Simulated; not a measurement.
# SeLu, PBE: a self-consistent calculation at fixed positions

Program: an electronic-structure code (development build), plane waves with its own PAW datasets. The cell matches entry 1538176 of the Crystallography Open Database, at 1.016 times its volume per atom.

## Input

Lengths are in Å, energies in eV and positions fractional. Keys for the starting density, mixing and convergence are left out.

```yaml
crystal:
  lattice:
    - [0.0, 2.802926, 2.802926]
    - [2.802926, 0.0, 2.802926]
    - [2.802926, 2.802926, 0.0]
  atoms:
    - { symbol: Se, position: [0.5, 0.5, 0.5] }
    - { symbol: Lu, position: [0.0, 0.0, 0.0] }
kpoints:
  mp_grid: { grid: [6, 6, 6], shift: [0.0, 0.0, 0.0] }
magnetization:
  spin_polarized: false
scf:
  occupations: { method: fermi_dirac }
  lower_state_search: "off"
hamiltonian:
  pseudopotentials: { kind: paw }
  xc: pbe
basis:
  ecutwfc: 420
```

## Result

- Free energy: -20204.5721 eV per cell, -10102.2861 eV per atom (its zero depends on the PAW datasets)
- Energy extrapolated to zero smearing: -20204.5610 eV per cell
- Valence electrons: 41
- k-points at the start of the run: 16
- Spin: not polarised

Electrons near each atom are the smooth valence density's integral over a sphere (radii in Å: Se 1.40, Lu 1.40). The spheres may overlap, only waves up to 11 Å⁻¹ are summed, and the values aren't ionic charges.

| Atom | Electrons |
|---|---|
| Se 1 | 15.26 |
| Lu 2 | 22.95 |

Long-wave Fourier components of the smooth valence density, as its integral over the cell times exp(-iG·r), in electrons:

| h k l | d, Å | Re | Im |
|---|---|---|---|
| 0 0 1 | 3.236 | 6.48 | 0.00 |
| 0 1 0 | 3.236 | 6.48 | 0.00 |
| 1 0 0 | 3.236 | 6.48 | 0.00 |
| 1 1 1 | 3.236 | 6.48 | 0.00 |
| 0 1 1 | 2.803 | 26.9 | 0.00 |
| 1 0 1 | 2.803 | 26.9 | 0.00 |
| 1 1 0 | 2.803 | 26.9 | 0.00 |
| 0 1 -1 | 1.982 | 20.1 | 0.00 |
| 1 0 -1 | 1.982 | 20.1 | 0.00 |
| 1 1 2 | 1.982 | 20.1 | 0.00 |
| 1 2 1 | 1.982 | 20.1 | 0.00 |
| 1 -1 0 | 1.982 | 20.1 | 0.00 |
| 2 1 1 | 1.982 | 20.1 | 0.00 |
| 0 1 2 | 1.690 | 3.84 | 0.00 |

This state isn't known to be the ground state.
